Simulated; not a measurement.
# C2H4F2Cl2, r2SCAN: a self-consistent calculation at fixed positions

Program: an electronic-structure code (development build), plane waves with its own PAW datasets. The cell is a crystal's, with a point defect. It was generated, and needn't be a real material.

## Input

Lengths are in Å, energies in eV and positions fractional. Keys for the starting density, mixing and convergence are left out.

```yaml
crystal:
  lattice:
    - [6.95121, 0.073336, 0.011603]
    - [0.044946, 4.14601, 0.020627]
    - [-1.602898, 0.006721, 4.797938]
  atoms:
    - { symbol: C, position: [0.17557, 0.870195, 0.33647] }
    - { symbol: C, position: [0.811393, 0.360311, 0.657362] }
    - { symbol: H, position: [0.133725, 0.618764, 0.29665] }
    - { symbol: F, position: [0.854132, 0.124308, 0.701885] }
    - { symbol: H, position: [0.279754, 0.873404, 0.595035] }
    - { symbol: H, position: [0.73845, 0.334542, 0.420842] }
    - { symbol: Cl, position: [0.387055, 0.976695, 0.182646] }
    - { symbol: Cl, position: [0.646575, 0.495896, 0.834853] }
    - { symbol: H, position: [0.003237, 0.032341, 0.247238] }
    - { symbol: F, position: [0.996683, 0.558906, 0.738149] }
kpoints:
  mp_grid: { grid: [3, 4, 4], shift: [0.0, 0.0, 0.0] }
magnetization:
  spin_polarized: false
scf:
  occupations: { method: fermi_dirac }
  lower_state_search: "off"
hamiltonian:
  pseudopotentials: { kind: paw }
  xc: r2scan
total_charge: 1
basis:
  ecutwfc: 500
```

## Result

- Free energy: -4347.4024 eV per cell, -434.7402 eV per atom (its zero depends on the PAW datasets)
- Energy extrapolated to zero smearing: -4347.3082 eV per cell
- Valence electrons: 39
- k-points at the start of the run: 26
- Spin: not polarised

Electrons near each atom are the smooth valence density's integral over a sphere (radii in Å: C 1.06, H 0.66, F 0.96, Cl 1.28). The spheres may overlap, only waves up to 11 Å⁻¹ are summed, and the values aren't ionic charges.

| Atom | Electrons |
|---|---|
| C 1 | 3.88 |
| C 2 | 6.77 |
| H 3 | 0.85 |
| F 4 | 7.35 |
| H 5 | 0.64 |
| H 6 | 0.80 |
| Cl 7 | 5.98 |
| Cl 8 | 6.28 |
| H 9 | 0.63 |
| F 10 | 6.74 |

Long-wave Fourier components of the smooth valence density, as its integral over the cell times exp(-iG·r), in electrons:

| h k l | d, Å | Re | Im |
|---|---|---|---|
| 1 0 0 | 6.595 | 6.60 | 5.53 |
| 0 0 1 | 4.800 | -2.41 | 10.4 |
| 1 0 -1 | 4.639 | 9.75 | -9.85 |
| 0 1 0 | 4.145 | -1.12 | -1.11 |
| 1 1 0 | 3.547 | 5.37 | -6.68 |
| 1 -1 0 | 3.473 | -11.2 | -5.87 |
| 1 0 1 | 3.404 | -18.0 | 7.55 |
| 2 0 0 | 3.298 | -0.07 | 4.56 |
| 2 0 -1 | 3.236 | 4.97 | -3.79 |
| 0 1 1 | 3.153 | 3.84 | -8.92 |
| 0 1 -1 | 3.122 | -6.00 | 11.1 |
| 1 1 -1 | 3.102 | -2.55 | -3.12 |
| 1 -1 -1 | 3.080 | 6.40 | 0.72 |
| 1 1 1 | 2.656 | -4.26 | 1.06 |

This state isn't known to be the ground state.
